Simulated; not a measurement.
# Ga2Pt2Mn2, HSE06: a self-consistent calculation at fixed positions

Program: an electronic-structure code (development build), plane waves with its own PAW datasets. The cell is strained, with displaced atoms. It was generated, and needn't be a real material.

## Input

Lengths are in Å, energies in eV and positions fractional. Keys for the starting density, mixing and convergence are left out.

```yaml
crystal:
  lattice:
    - [4.366106, -0.00125, 0.010231]
    - [-2.184135, 3.786343, -0.021314]
    - [0.013182, -0.024098, 5.619406]
  atoms:
    - { symbol: Ga, position: [0.26353, 0.627763, 0.755459] }
    - { symbol: Ga, position: [0.698445, 0.356434, 0.263962] }
    - { symbol: Pt, position: [0.322617, 0.66913, 0.244402] }
    - { symbol: Pt, position: [0.662816, 0.332286, 0.747452] }
    - { symbol: Mn, position: [0.943677, 0.973703, 0.919022], spin: 4.5 }
    - { symbol: Mn, position: [0.954131, 0.963297, 0.498786], spin: 4.5 }
kpoints:
  mp_grid: { grid: [3, 3, 2], shift: [0, 0, 0] }
magnetization:
  spin_polarized: true
scf:
  occupations: { method: gaussian, width: 0.0264 }
hamiltonian:
  pseudopotentials: { kind: paw }
  xc: hse06
basis:
  ecutwfc: 420
```

## Result

The hybrid ran on the mesh above. Its free energy and density were then corrected to a 5×5×3 mesh, by adding the change that a PBE run showed between the two meshes.

- Free energy: -40416.6231 eV per cell, -6736.1039 eV per atom (its zero depends on the PAW datasets)
- Valence electrons: 92
- k-points at the start of the run: 10
- Spin: collinear
- Total spin moment of the cell: about 7.2 μB

Electrons near each atom are the smooth valence density's integral over a sphere (radii in Å: Ga 1.40, Pt 1.40, Mn 1.40). The spheres may overlap, only waves up to 11 Å⁻¹ are summed, and the values aren't ionic charges. The spin moments are the program's own, from other spheres that don't overlap.

| Atom | Electrons | Spin moment, μB |
|---|---|---|
| Ga 1 | 12.49 | -0.06 |
| Ga 2 | 12.29 | -0.02 |
| Pt 3 | 17.13 | 0.09 |
| Pt 4 | 17.26 | 0.20 |
| Mn 5 | 14.36 | 4.04 |
| Mn 6 | 14.26 | 4.06 |

Long-wave Fourier components of the smooth valence density, as the integral over the cell of the density times exp(-iG·r), in electrons:

| h k l | d, Å | Re | Im |
|---|---|---|---|
| 0 0 1 | 5.619 | -2.00 | 6.43 |
| 0 1 0 | 3.786 | -3.22 | 4.03 |
| 1 -1 0 | 3.783 | -2.82 | 1.34 |
| 1 0 0 | 3.781 | 5.59 | 6.33 |
| 0 1 -1 | 3.152 | -6.06 | -3.81 |
| 1 -1 1 | 3.150 | 2.15 | 7.54 |
| 1 0 -1 | 3.138 | 2.30 | -7.53 |
| 1 0 1 | 3.137 | -4.99 | 4.68 |
| 0 1 1 | 3.127 | 3.95 | 4.73 |
| 1 -1 -1 | 3.126 | -4.89 | -2.42 |
| 0 0 2 | 2.810 | -22.7 | 9.67 |
| 0 1 -2 | 2.265 | 30.4 | -3.34 |
| 1 -1 2 | 2.265 | 29.5 | 8.79 |
| 1 0 -2 | 2.256 | 26.0 | -2.04 |

This state isn't known to be the ground state. The atoms' spin moments are those before the correction to the finer mesh.
